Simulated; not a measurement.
# Fe2O4, PBE +U: a self-consistent calculation at fixed positions

Program: an electronic-structure code (development build), plane waves with its own PAW datasets. The cell is a known structure type with other elements put in, at an estimated volume. It was generated, and needn't be a real material.

## Input

Lengths are in Å, energies in eV and positions fractional. Keys for the starting density, mixing and convergence are left out.

```yaml
crystal:
  lattice:
    - [4.6062868, 0.0, 0.0]
    - [0.0, 4.6062868, 0.0]
    - [0.0, 0.0, 3.02795035]
  atoms:
    - { symbol: Fe, position: [0.0, 0.0, 0.0], spin: 4.0 }
    - { symbol: Fe, position: [0.5, 0.5, 0.5], spin: 4.0 }
    - { symbol: O, position: [0.304, 0.304, 0.0] }
    - { symbol: O, position: [0.696, 0.696, 0.0] }
    - { symbol: O, position: [0.804, 0.196, 0.5] }
    - { symbol: O, position: [0.196, 0.804, 0.5] }
kpoints:
  mp_grid: { grid: [4, 4, 6], shift: [0.5, 0.5, 0.5] }
magnetization:
  spin_polarized: true
scf:
  occupations: { method: fermi_dirac }
hamiltonian:
  pseudopotentials: { kind: paw }
  xc: pbe
  hubbard:
    projectors: all-electron-ortho-atomic
    sites: [{ species: Fe, l: d, u_eff: 1.91 }]
basis:
  ecutwfc: 420
```

## Result

- Free energy: -11224.6631 eV per cell, -1870.7772 eV per atom (its zero depends on the PAW datasets)
- Energy extrapolated to zero smearing: -11224.6380 eV per cell
- Valence electrons: 56
- k-points at the start of the run: 9
- Spin: collinear
- Total spin moment of the cell: about 8.0 μB

Electrons near each atom are the smooth valence density's integral over a sphere (radii in Å: Fe 1.40, O 0.95). The spheres may overlap, only waves up to 11 Å⁻¹ are summed, and the values aren't ionic charges. The spin moments are the program's own, from other spheres that don't overlap.

| Atom | Electrons | Spin moment, μB |
|---|---|---|
| Fe 1 | 16.00 | 3.32 |
| Fe 2 | 16.00 | 3.32 |
| O 3 | 5.60 | 0.15 |
| O 4 | 5.60 | 0.15 |
| O 5 | 5.60 | 0.15 |
| O 6 | 5.60 | 0.15 |

Long-wave Fourier components of the smooth valence density, as its integral over the cell times exp(-iG·r), in electrons:

| h k l | d, Å | Re | Im |
|---|---|---|---|
| 1 1 0 | 3.257 | 25.1 | 0.00 |
| 1 -1 0 | 3.257 | 25.1 | 0.00 |
| 0 1 1 | 2.530 | 14.9 | 0.00 |
| 0 1 -1 | 2.530 | 14.9 | 0.00 |
| 1 0 1 | 2.530 | 14.9 | 0.00 |
| 1 0 -1 | 2.530 | 14.9 | 0.00 |
| 0 2 0 | 2.303 | 7.82 | 0.00 |
| 2 0 0 | 2.303 | 7.82 | 0.00 |
| 1 1 1 | 2.218 | -12.1 | 0.00 |
| 1 1 -1 | 2.218 | -12.1 | 0.00 |
| 1 -1 1 | 2.218 | 12.1 | 0.00 |
| 1 -1 -1 | 2.218 | 12.1 | 0.00 |
| 1 2 0 | 2.060 | 7.37 | 0.00 |
| 1 -2 0 | 2.060 | -7.37 | 0.00 |

This state isn't known to be the ground state.
